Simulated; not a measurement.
# O6NbLaBa2, PBE: a self-consistent calculation at fixed positions

Program: an electronic-structure code (development build), plane waves with its own PAW datasets. The cell is strained, with displaced atoms. It was generated, and needn't be a real material.

## Input

Lengths are in Å, energies in eV and positions fractional. Keys for the starting density, mixing and convergence are left out.

```yaml
crystal:
  lattice:
    - [3.225816, 3.065849, 4.430352]
    - [3.189975, -3.06667, 4.456312]
    - [3.187444, 3.102824, -4.390172]
  atoms:
    - { symbol: O, position: [0.277658, 0.599557, 0.307997] }
    - { symbol: O, position: [0.731839, 0.353526, 0.649998] }
    - { symbol: Nb, position: [0.494203, 0.494985, 0.975992], spin: 1.0 }
    - { symbol: La, position: [0.026785, 0.453294, 0.461078] }
    - { symbol: Ba, position: [0.725988, 0.979229, 0.183336] }
    - { symbol: Ba, position: [0.261541, 0.971819, 0.75478] }
    - { symbol: O, position: [0.253139, 0.987689, 0.194584] }
    - { symbol: O, position: [0.201061, 0.606328, 0.84607] }
    - { symbol: O, position: [0.720091, 0.028224, 0.799407] }
    - { symbol: O, position: [0.765686, 0.512406, 0.234069] }
kpoints:
  mp_grid: { grid: [4, 4, 4], shift: [0.0, 0.5, 0.5] }
magnetization:
  spin_polarized: true
scf:
  occupations: { method: fermi_dirac }
hamiltonian:
  pseudopotentials: { kind: paw }
  xc: pbe
total_charge: 2
basis:
  ecutwfc: 420
```

## Result

- Free energy: -26135.3191 eV per cell, -2613.5319 eV per atom (its zero depends on the PAW datasets)
- Energy extrapolated to zero smearing: -26135.2081 eV per cell
- Valence electrons: 78
- k-points at the start of the run: 32
- Spin: collinear
- Total spin moment of the cell: about -1.9 μB

Electrons near each atom are the smooth valence density's integral over a sphere (radii in Å: O 0.95, Nb 1.40, La 1.40, Ba 1.40). The spheres may overlap, only waves up to 11 Å⁻¹ are summed, and the values aren't ionic charges. The spin moments are the program's own, from other spheres that don't overlap.

| Atom | Electrons | Spin moment, μB |
|---|---|---|
| O 1 | 5.52 | -0.35 |
| O 2 | 5.53 | -0.27 |
| Nb 3 | 11.42 | 0.05 |
| La 4 | 8.39 | -0.02 |
| Ba 5 | 7.31 | -0.01 |
| Ba 6 | 7.28 | 0.00 |
| O 7 | 5.64 | -0.23 |
| O 8 | 5.60 | -0.19 |
| O 9 | 5.52 | -0.38 |
| O 10 | 5.51 | -0.38 |

Long-wave Fourier components of the smooth valence density, as its integral over the cell times exp(-iG·r), in electrons:

| h k l | d, Å | Re | Im |
|---|---|---|---|
| 1 1 0 | 5.204 | 11.4 | 0.28 |
| 0 0 1 | 5.132 | 7.39 | -1.41 |
| 0 1 -1 | 5.055 | -0.56 | 1.25 |
| 1 0 0 | 5.015 | -4.42 | -1.44 |
| 1 0 1 | 4.446 | -13.2 | -3.19 |
| 1 1 -1 | 4.410 | 14.8 | -1.41 |
| 0 1 0 | 4.395 | -10.3 | 1.67 |
| 1 1 1 | 3.188 | 3.04 | 10.1 |
| 1 2 -1 | 3.139 | -14.6 | 2.15 |
| 2 1 0 | 3.137 | -13.9 | -4.45 |
| 0 1 -2 | 3.124 | -7.90 | 5.01 |
| 1 0 -1 | 3.088 | -8.30 | 0.02 |
| 1 -1 1 | 3.066 | 8.73 | -3.17 |
| 2 1 1 | 2.713 | -12.9 | -4.64 |

This state isn't known to be the ground state.
